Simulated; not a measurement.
# NiSnF6, r2SCAN +U: a self-consistent calculation at fixed positions

Program: an electronic-structure code (development build), plane waves with its own PAW datasets. The cell is strained, with displaced atoms. It was generated, and needn't be a real material.

## Input

Lengths are in Å, energies in eV and positions fractional. Keys for the starting density, mixing and convergence are left out.

```yaml
crystal:
  lattice:
    - [2.44574, 4.155447, 0.063563]
    - [-2.655788, 4.276719, -0.078764]
    - [-2.459036, 1.458179, 4.49833]
  atoms:
    - { symbol: Ni, position: [0.482423, 0.012651, 0.499744] }
    - { symbol: Sn, position: [0.002969, 0.999729, 0.001121] }
    - { symbol: F, position: [0.412158, 0.569788, 0.250397] }
    - { symbol: F, position: [0.010486, 0.159913, 0.26133] }
    - { symbol: F, position: [0.808681, 0.756498, 0.267655] }
    - { symbol: F, position: [0.577132, 0.437091, 0.753339] }
    - { symbol: F, position: [0.993775, 0.816998, 0.743385] }
    - { symbol: F, position: [0.191712, 0.222705, 0.761004] }
kpoints:
  mp_grid: { grid: [4, 5, 4], shift: [0.0, 0.5, 0.5] }
magnetization:
  spin_polarized: true
scf:
  occupations: { method: fermi_dirac, width: 0.0124 }
hamiltonian:
  pseudopotentials: { kind: paw }
  xc: r2scan
  hubbard: { projectors: atomic, sites: [{ species: Ni, l: d, u_eff: 5.52 }] }
basis:
  ecutwfc: 500
```

## Result

- Free energy: -16742.2712 eV per cell, -2092.7839 eV per atom (its zero depends on the PAW datasets)
- Energy extrapolated to zero smearing: -16742.2712 eV per cell
- Valence electrons: 74
- k-points at the start of the run: 40
- Spin: collinear
- Total spin moment of the cell: about 2.0 μB

Electrons near each atom are the smooth valence density's integral over a sphere (radii in Å: Ni 1.38, Sn 1.40, F 0.96). The spheres may overlap, only waves up to 11 Å⁻¹ are summed, and the values aren't ionic charges. The spin moments are the program's own, from other spheres that don't overlap.

| Atom | Electrons | Spin moment, μB |
|---|---|---|
| Ni 1 | 16.44 | 1.86 |
| Sn 2 | 13.30 | 0.00 |
| F 3 | 6.76 | 0.01 |
| F 4 | 6.78 | 0.01 |
| F 5 | 6.76 | 0.01 |
| F 6 | 6.74 | 0.01 |
| F 7 | 6.74 | 0.01 |
| F 8 | 6.83 | 0.01 |

Eigenvalues of the Hubbard occupation matrices (spin up; spin down):

- Ni 1 3d: 1.00 1.00 1.00 1.00 1.00; 0.06 0.07 1.00 1.00 1.00

Long-wave Fourier components of the smooth valence density, as the integral over the cell of the density times exp(-iG·r), in electrons:

| h k l | d, Å | Re | Im |
|---|---|---|---|
| 0 0 1 | 4.567 | -5.78 | -0.07 |
| 0 1 1 | 4.176 | 1.09 | -0.02 |
| 1 0 0 | 4.128 | 1.18 | -2.33 |
| 1 1 0 | 4.028 | 1.61 | -0.85 |
| 0 1 0 | 3.821 | 19.7 | -0.36 |
| 1 1 1 | 3.586 | 19.2 | -0.37 |
| 1 0 -1 | 3.549 | 17.7 | 0.71 |
| 1 0 1 | 2.733 | 23.3 | 0.27 |
| 1 1 -1 | 2.659 | 23.4 | 0.24 |
| 0 1 2 | 2.653 | 23.8 | -1.45 |
| 1 -1 -1 | 2.546 | 4.72 | 2.34 |
| 1 2 1 | 2.511 | 6.43 | -1.99 |
| 2 1 0 | 2.410 | 7.19 | 0.80 |
| 0 1 -1 | 2.387 | -10.5 | 0.30 |

This state isn't known to be the ground state.
